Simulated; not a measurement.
# Zn10Lu2, PBE: a self-consistent calculation at fixed positions

Program: an electronic-structure code (development build), plane waves with its own PAW datasets. The cell is a known structure type with other elements put in, at an estimated volume, with no exact symmetry. It was generated, and needn't be a real material.

## Input

Lengths are in Å, energies in eV and positions fractional. Keys for the starting density, mixing and convergence are left out.

```yaml
crystal:
  lattice:
    - [5.35197862, -0.00530728, -0.03098647]
    - [-2.68058538, 4.68349236, -0.01176781]
    - [-0.05118156, -0.05199509, 8.69326367]
  atoms:
    - { symbol: Zn, position: [0.295528, 0.63581, 0.629927] }
    - { symbol: Zn, position: [0.673819, 0.335031, 0.136406] }
    - { symbol: Zn, position: [0.116297, 0.79285, 0.950794] }
    - { symbol: Zn, position: [0.299286, 0.15218, 0.481958] }
    - { symbol: Zn, position: [0.163062, 0.325206, 0.971089] }
    - { symbol: Zn, position: [0.837384, 0.186259, 0.450204] }
    - { symbol: Zn, position: [0.652096, 0.812986, 0.982099] }
    - { symbol: Zn, position: [0.798246, 0.652095, 0.449616] }
    - { symbol: Zn, position: [0.027403, 0.044959, 0.169353] }
    - { symbol: Zn, position: [0.005869, 0.027289, 0.69525] }
    - { symbol: Lu, position: [0.354175, 0.686477, 0.25249] }
    - { symbol: Lu, position: [0.699245, 0.304392, 0.76646] }
kpoints:
  mp_grid: { grid: [4, 4, 2], shift: [0.0, 0.5, 0.0] }
magnetization:
  spin_polarized: false
scf:
  occupations: { method: fermi_dirac }
hamiltonian:
  pseudopotentials: { kind: paw }
  xc: pbe
basis:
  ecutwfc: 420
```

## Result

- Free energy: -62655.2644 eV per cell, -5221.2720 eV per atom (its zero depends on the PAW datasets)
- Energy extrapolated to zero smearing: -62655.1669 eV per cell
- Valence electrons: 170
- k-points at the start of the run: 16
- Spin: not polarised

Electrons near each atom are the smooth valence density's integral over a sphere (radii in Å: Zn 1.40, Lu 1.40). The spheres may overlap, only waves up to 11 Å⁻¹ are summed, and the values aren't ionic charges.

| Atom | Electrons |
|---|---|
| Zn 1 | 11.02 |
| Zn 2 | 11.06 |
| Zn 3 | 11.34 |
| Zn 4 | 11.33 |
| Zn 5 | 11.51 |
| Zn 6 | 11.30 |
| Zn 7 | 11.40 |
| Zn 8 | 11.24 |
| Zn 9 | 11.49 |
| Zn 10 | 11.36 |
| Lu 11 | 22.83 |
| Lu 12 | 22.79 |

Long-wave Fourier components of the smooth valence density, as its integral over the cell times exp(-iG·r), in electrons:

| h k l | d, Å | Re | Im |
|---|---|---|---|
| 0 0 1 | 8.692 | 3.80 | -1.21 |
| 0 1 0 | 4.681 | -1.23 | -5.33 |
| 1 -1 0 | 4.650 | -4.82 | 8.06 |
| 1 0 0 | 4.642 | 5.65 | 1.94 |
| 0 0 2 | 4.346 | -2.35 | -4.30 |
| 0 1 -1 | 4.142 | -21.2 | 3.39 |
| 1 0 -1 | 4.122 | 16.9 | -8.97 |
| 1 -1 -1 | 4.108 | -16.1 | 8.86 |
| 0 1 1 | 4.101 | 20.8 | 6.19 |
| 1 -1 1 | 4.093 | 16.4 | -2.55 |
| 1 0 1 | 4.068 | -13.8 | 8.00 |
| 0 1 -2 | 3.204 | 10.5 | 5.97 |
| 1 0 -2 | 3.198 | 21.7 | -2.13 |
| 1 -1 -2 | 3.182 | 17.9 | 0.58 |

This state isn't known to be the ground state.
